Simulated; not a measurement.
# Tl2Be2, HSE06: a self-consistent calculation at fixed positions

Program: an electronic-structure code (development build), plane waves with its own PAW datasets. The cell is a known structure type with other elements put in, then strained and with its atoms displaced. It was generated, and needn't be a real material.

## Input

Lengths are in Å, energies in eV and positions fractional. Keys for the starting density, mixing and convergence are left out.

```yaml
crystal:
  lattice:
    - [4.363783, -0.007547, 0.097708]
    - [-0.007547, 4.346989, -0.053495]
    - [0.083621, -0.045783, 3.823514]
  atoms:
    - { symbol: Tl, position: [0.507431, 0.428062, 0.914824] }
    - { symbol: Be, position: [0.984548, 0.533358, 0.485118] }
    - { symbol: Be, position: [0.495349, 0.060148, 0.611244] }
    - { symbol: Tl, position: [0.972782, 0.027076, 0.058835] }
kpoints:
  mp_grid: { grid: [3, 3, 3], shift: [0, 0, 0] }
magnetization:
  spin_polarized: false
scf:
  occupations: { method: fermi_dirac }
hamiltonian:
  pseudopotentials: { kind: paw }
  xc: hse06
basis:
  ecutwfc: 420
```

## Result

The hybrid ran on the mesh above. Its free energy and density were then corrected to a 4×4×5 mesh, by adding the change that a PBE run showed between the two meshes.

- Free energy: -23075.8340 eV per cell, -5768.9585 eV per atom (its zero depends on the PAW datasets)
- Valence electrons: 30
- k-points at the start of the run: 14
- Spin: not polarised

Electrons near each atom are the smooth valence density's integral over a sphere (radii in Å: Tl 1.40, Be 1.31). The spheres may overlap, only waves up to 11 Å⁻¹ are summed, and the values aren't ionic charges.

| Atom | Electrons |
|---|---|
| Tl 1 | 11.63 |
| Be 2 | 1.41 |
| Be 3 | 2.07 |
| Tl 4 | 11.44 |

Long-wave Fourier components of the smooth valence density, as its integral over the cell times exp(-iG·r), in electrons:

| h k l | d, Å | Re | Im |
|---|---|---|---|
| 1 0 0 | 4.361 | -0.15 | 2.10 |
| 0 1 0 | 4.346 | 0.79 | -5.85 |
| 0 0 1 | 3.820 | 13.9 | 1.79 |
| 1 -1 0 | 3.082 | 12.0 | -1.43 |
| 1 1 0 | 3.074 | 12.7 | 3.09 |
| 1 0 1 | 2.938 | 0.60 | -4.97 |
| 0 1 -1 | 2.904 | -0.13 | 1.60 |
| 0 1 1 | 2.835 | 2.31 | -8.36 |
| 1 0 -1 | 2.812 | 0.08 | 7.16 |
| 1 -1 1 | 2.458 | 11.1 | 0.05 |
| 1 1 1 | 2.412 | 8.01 | 2.16 |
| 1 1 -1 | 2.379 | 10.1 | 1.24 |
| 1 -1 -1 | 2.344 | 6.30 | -0.87 |
| 2 0 0 | 2.180 | 8.62 | 1.10 |

This state isn't known to be the ground state.
